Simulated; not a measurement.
# SnHfPd, PBE: a self-consistent calculation at fixed positions

Program: an electronic-structure code (development build), plane waves with its own PAW datasets. The cell matches entry 1527754 of the Crystallography Open Database, at 0.982 times its volume per atom.

## Input

Lengths are in Å, energies in eV and positions fractional. Keys for the starting density, mixing and convergence are left out.

```yaml
crystal:
  lattice:
    - [0.0, 3.130865, 3.130865]
    - [3.130865, 0.0, 3.130865]
    - [3.130865, 3.130865, 0.0]
  atoms:
    - { symbol: Sn, position: [0.5, 0.5, 0.5] }
    - { symbol: Hf, position: [0.0, 0.0, 0.0] }
    - { symbol: Pd, position: [0.25, 0.25, 0.25] }
kpoints:
  mp_grid: { grid: [5, 5, 5], shift: [0.0, 0.0, 0.0] }
magnetization:
  spin_polarized: false
scf:
  occupations: { method: fermi_dirac }
  lower_state_search: "off"
hamiltonian:
  pseudopotentials: { kind: paw }
  xc: pbe
basis:
  ecutwfc: 420
```

## Result

- Free energy: -28720.4523 eV per cell, -9573.4841 eV per atom (its zero depends on the PAW datasets)
- Energy extrapolated to zero smearing: -28720.4494 eV per cell
- Valence electrons: 58
- k-points at the start of the run: 10
- Spin: not polarised

Electrons near each atom are the smooth valence density's integral over a sphere (radii in Å: Sn 1.40, Hf 1.40, Pd 1.40). The spheres may overlap, only waves up to 11 Å⁻¹ are summed, and the values aren't ionic charges.

| Atom | Electrons |
|---|---|
| Sn 1 | 12.51 |
| Hf 2 | 23.97 |
| Pd 3 | 17.70 |

Long-wave Fourier components of the smooth valence density, as its integral over the cell times exp(-iG·r), in electrons:

| h k l | d, Å | Re | Im |
|---|---|---|---|
| 1 1 1 | 3.615 | 9.87 | 13.2 |
| 0 1 0 | 3.615 | 9.87 | -13.2 |
| 1 0 0 | 3.615 | 9.87 | -13.2 |
| 0 0 1 | 3.615 | 9.87 | -13.2 |
| 0 1 1 | 3.131 | 14.3 | 0.00 |
| 1 0 1 | 3.131 | 14.3 | 0.00 |
| 1 1 0 | 3.131 | 14.3 | 0.00 |
| 0 1 -1 | 2.214 | 27.9 | 0.00 |
| 1 0 -1 | 2.214 | 27.9 | 0.00 |
| 1 1 2 | 2.214 | 27.9 | 0.00 |
| 1 2 1 | 2.214 | 27.9 | 0.00 |
| 1 -1 0 | 2.214 | 27.9 | 0.00 |
| 2 1 1 | 2.214 | 27.9 | 0.00 |
| 0 1 2 | 1.888 | 6.53 | 6.59 |

This state isn't known to be the ground state.
